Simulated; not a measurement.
# Ni5Tb, a composed functional: a self-consistent calculation at fixed positions

Program: an electronic-structure code (development build), plane waves with its own PAW datasets. The cell is a known structure type with other elements put in, then strained and with its atoms displaced. It was generated, and needn't be a real material.

## Input

Lengths are in Å, energies in eV and positions fractional. Keys for the starting density, mixing and convergence are left out.

```yaml
crystal:
  lattice:
    - [4.889872, -0.01532, -0.026237]
    - [-2.458204, 4.318708, 0.031528]
    - [-0.021119, 0.01711, 3.913213]
  atoms:
    - { symbol: Ni, position: [0.327633, 0.665525, 0.012449] }
    - { symbol: Ni, position: [0.677764, 0.340215, 0.015237] }
    - { symbol: Ni, position: [0.503734, 0.003269, 0.496257] }
    - { symbol: Ni, position: [0.49575, 0.487786, 0.500753] }
    - { symbol: Ni, position: [0.983341, 0.487285, 0.485569] }
    - { symbol: Tb, position: [0.001645, 0.998994, 0.98252] }
kpoints:
  mp_grid: { grid: [4, 4, 5], shift: [0.5, 0.0, 0.5] }
magnetization:
  spin_polarized: false
scf:
  occupations: { method: fermi_dirac }
  lower_state_search: standard
hamiltonian:
  pseudopotentials: { kind: paw }
  xc: { exchange: r2scan, correlation: pbesol }
basis:
  ecutwfc: 500
```

## Result

- Free energy: -39212.7324 eV per cell, -6535.4554 eV per atom (its zero depends on the PAW datasets)
- Energy extrapolated to zero smearing: -39212.6076 eV per cell
- Valence electrons: 109
- k-points at the start of the run: 40
- Spin: not polarised

Electrons near each atom are the smooth valence density's integral over a sphere (radii in Å: Ni 1.38, Tb 1.40). The spheres may overlap, only waves up to 11 Å⁻¹ are summed, and the values aren't ionic charges.

| Atom | Electrons |
|---|---|
| Ni 1 | 17.89 |
| Ni 2 | 17.98 |
| Ni 3 | 17.90 |
| Ni 4 | 17.92 |
| Ni 5 | 17.99 |
| Tb 6 | 16.82 |

Long-wave Fourier components of the smooth valence density, as its integral over the cell times exp(-iG·r), in electrons:

| h k l | d, Å | Re | Im |
|---|---|---|---|
| 0 1 0 | 4.311 | -17.4 | -2.38 |
| 1 -1 0 | 4.264 | -17.5 | -1.37 |
| 1 0 0 | 4.242 | -15.4 | 1.66 |
| 0 0 1 | 3.913 | -1.47 | -2.78 |
| 0 1 1 | 2.910 | 10.3 | 6.03 |
| 1 -1 -1 | 2.903 | 10.8 | -3.28 |
| 0 1 -1 | 2.885 | 10.8 | -0.57 |
| 1 0 -1 | 2.884 | 12.2 | -2.61 |
| 1 0 1 | 2.869 | 12.9 | 0.04 |
| 1 -1 1 | 2.864 | 10.2 | 4.81 |
| 1 -2 0 | 2.484 | 22.1 | 0.91 |
| 1 1 0 | 2.471 | 22.0 | -1.34 |
| 2 -1 0 | 2.445 | 21.7 | -2.25 |
| 0 2 0 | 2.155 | 31.3 | 3.47 |

This state isn't known to be the ground state.
